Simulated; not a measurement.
# CBNH4, B3LYP: a self-consistent calculation at fixed positions

Program: an electronic-structure code (development build), plane waves with its own PAW datasets. The system is an isolated atom, molecule or cluster in a periodic box.

## Input

Lengths are in Å, energies in eV and positions fractional. Keys for the starting density, mixing and convergence are left out.

```yaml
crystal:
  lattice:
    - [13.994546, 0.0, 0.0]
    - [0.0, 15.805571, 0.0]
    - [0.0, 0.0, 13.028412]
  atoms:
    - { symbol: C, position: [0.514168081, 0.41353604, 0.473028346] }
    - { symbol: B, position: [0.498918014, 0.494498029, 0.488301069] }
    - { symbol: "N", position: [0.48901149, 0.593673459, 0.5209889] }
    - { symbol: H, position: [0.577250846, 0.385696171, 0.454098506] }
    - { symbol: H, position: [0.453551305, 0.374309966, 0.458165079] }
    - { symbol: H, position: [0.498200603, 0.625690034, 0.459216445] }
    - { symbol: H, position: [0.422749154, 0.595046952, 0.545901494] }
kpoints:
  mp_grid: { grid: [1, 1, 1], shift: [0, 0, 0] }
magnetization:
  spin_polarized: false
scf:
  occupations: { method: gaussian, width: 0.0678 }
hamiltonian:
  pseudopotentials: { kind: paw }
  xc: b3lyp
basis:
  ecutwfc: 420
```

## Result

- Free energy: -857.6945 eV per cell, -122.5278 eV per atom (its zero depends on the PAW datasets)
- Valence electrons: 16
- k-points at the start of the run: 1
- Spin: not polarised

Electrons near each atom are the smooth valence density's integral over a sphere (radii in Å: C 1.06, B 1.15, N 1.02, H 0.66). The spheres may overlap, only waves up to 11 Å⁻¹ are summed, and the values aren't ionic charges.

| Atom | Electrons |
|---|---|
| C 1 | 4.67 |
| B 2 | 3.43 |
| N 3 | 5.38 |
| H 4 | 0.94 |
| H 5 | 0.87 |
| H 6 | 1.08 |
| H 7 | 1.02 |

Long-wave Fourier components of the smooth valence density, as its integral over the cell times exp(-iG·r), in electrons:

| h k l | d, Å | Re | Im |
|---|---|---|---|
| 0 1 0 | 15.806 | -13.3 | 0.43 |
| 1 0 0 | 13.995 | -15.4 | -0.20 |
| 0 0 1 | 13.028 | -15.3 | -0.64 |
| 1 1 0 | 10.478 | 13.5 | -0.32 |
| 1 -1 0 | 10.478 | 12.1 | 0.63 |
| 0 1 1 | 10.053 | 11.6 | 0.05 |
| 0 1 -1 | 10.053 | 13.8 | -0.98 |
| 1 0 1 | 9.536 | 14.9 | 0.80 |
| 1 0 -1 | 9.536 | 14.4 | -0.41 |
| 1 1 1 | 8.165 | -12.0 | -0.14 |
| 1 1 -1 | 8.165 | -13.7 | 0.83 |
| 1 -1 1 | 8.165 | -12.7 | -1.15 |
| 1 -1 -1 | 8.165 | -10.4 | -0.16 |
| 0 2 0 | 7.903 | 6.65 | -0.69 |

This state isn't known to be the ground state.
